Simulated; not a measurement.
# PdRb2Cl6, r2SCAN: a self-consistent calculation at fixed positions

Program: an electronic-structure code (development build), plane waves with its own PAW datasets. The cell is a slab in vacuum. It was generated, and needn't be a real material.

## Input

Lengths are in Å, energies in eV and positions fractional. Keys for the starting density, mixing and convergence are left out.

```yaml
crystal:
  lattice:
    - [6.977924, 0.0, 0.0]
    - [3.523362, -6.064932, 0.0]
    - [0.0, 0.0, 19.929732]
  atoms:
    - { symbol: Pd, position: [0.148292, 0.168562, 0.50281422] }
    - { symbol: Rb, position: [0.489231, 0.487192, 0.5727452] }
    - { symbol: Rb, position: [0.818068, 0.821446, 0.43434209] }
    - { symbol: Cl, position: [0.477819, 0.02729, 0.57224036] }
    - { symbol: Cl, position: [0.004699, 0.502417, 0.57350154] }
    - { symbol: Cl, position: [0.830812, 0.340383, 0.43698602] }
    - { symbol: Cl, position: [0.320455, 0.861488, 0.43027272] }
    - { symbol: Cl, position: [0.324898, 0.325216, 0.42649846] }
    - { symbol: Cl, position: [0.024176, 0.988163, 0.56918439] }
kpoints:
  mp_grid: { grid: [3, 3, 1], shift: [0.5, 0.0, 0.0] }
magnetization:
  spin_polarized: false
scf:
  occupations: { method: cold, width: 0.1253 }
  lower_state_search: "off"
hamiltonian:
  pseudopotentials: { kind: paw }
  xc: r2scan
efield:
  axis: 3
  dipole_correction: true
basis:
  ecutwfc: 500
```

## Result

- Free energy: -20054.7279 eV per cell, -2228.3031 eV per atom (its zero depends on the PAW datasets)
- Energy extrapolated to zero smearing: -20054.7279 eV per cell
- Valence electrons: 78
- k-points at the start of the run: 5
- Spin: not polarised

Electrons near each atom are the smooth valence density's integral over a sphere (radii in Å: Pd 1.40, Rb 1.40, Cl 1.28). The spheres may overlap, only waves up to 11 Å⁻¹ are summed, and the values aren't ionic charges.

| Atom | Electrons |
|---|---|
| Pd 1 | 17.25 |
| Rb 2 | 7.45 |
| Rb 3 | 7.45 |
| Cl 4 | 6.16 |
| Cl 5 | 6.15 |
| Cl 6 | 6.20 |
| Cl 7 | 6.17 |
| Cl 8 | 6.13 |
| Cl 9 | 6.21 |

Long-wave Fourier components of the smooth valence density, as its integral over the cell times exp(-iG·r), in electrons:

| h k l | d, Å | Re | Im |
|---|---|---|---|
| 0 0 1 | 19.930 | -71.2 | 1.00 |
| 0 0 2 | 9.965 | 52.9 | -1.55 |
| 0 0 3 | 6.643 | -29.0 | 1.41 |
| 0 1 0 | 6.065 | 7.56 | -14.3 |
| 1 1 0 | 6.063 | -8.27 | -13.8 |
| 1 0 0 | 6.034 | 8.90 | -14.2 |
| 0 1 1 | 5.802 | -6.73 | 13.1 |
| 0 1 -1 | 5.802 | -8.38 | 14.9 |
| 1 1 1 | 5.801 | 7.67 | 15.1 |
| 1 1 -1 | 5.801 | 8.08 | 12.5 |
| 1 0 1 | 5.775 | -7.86 | 13.3 |
| 1 0 -1 | 5.775 | -10.1 | 14.0 |
| 0 1 2 | 5.181 | 6.02 | -11.8 |
| 0 1 -2 | 5.181 | 9.06 | -14.7 |

This state isn't known to be the ground state.
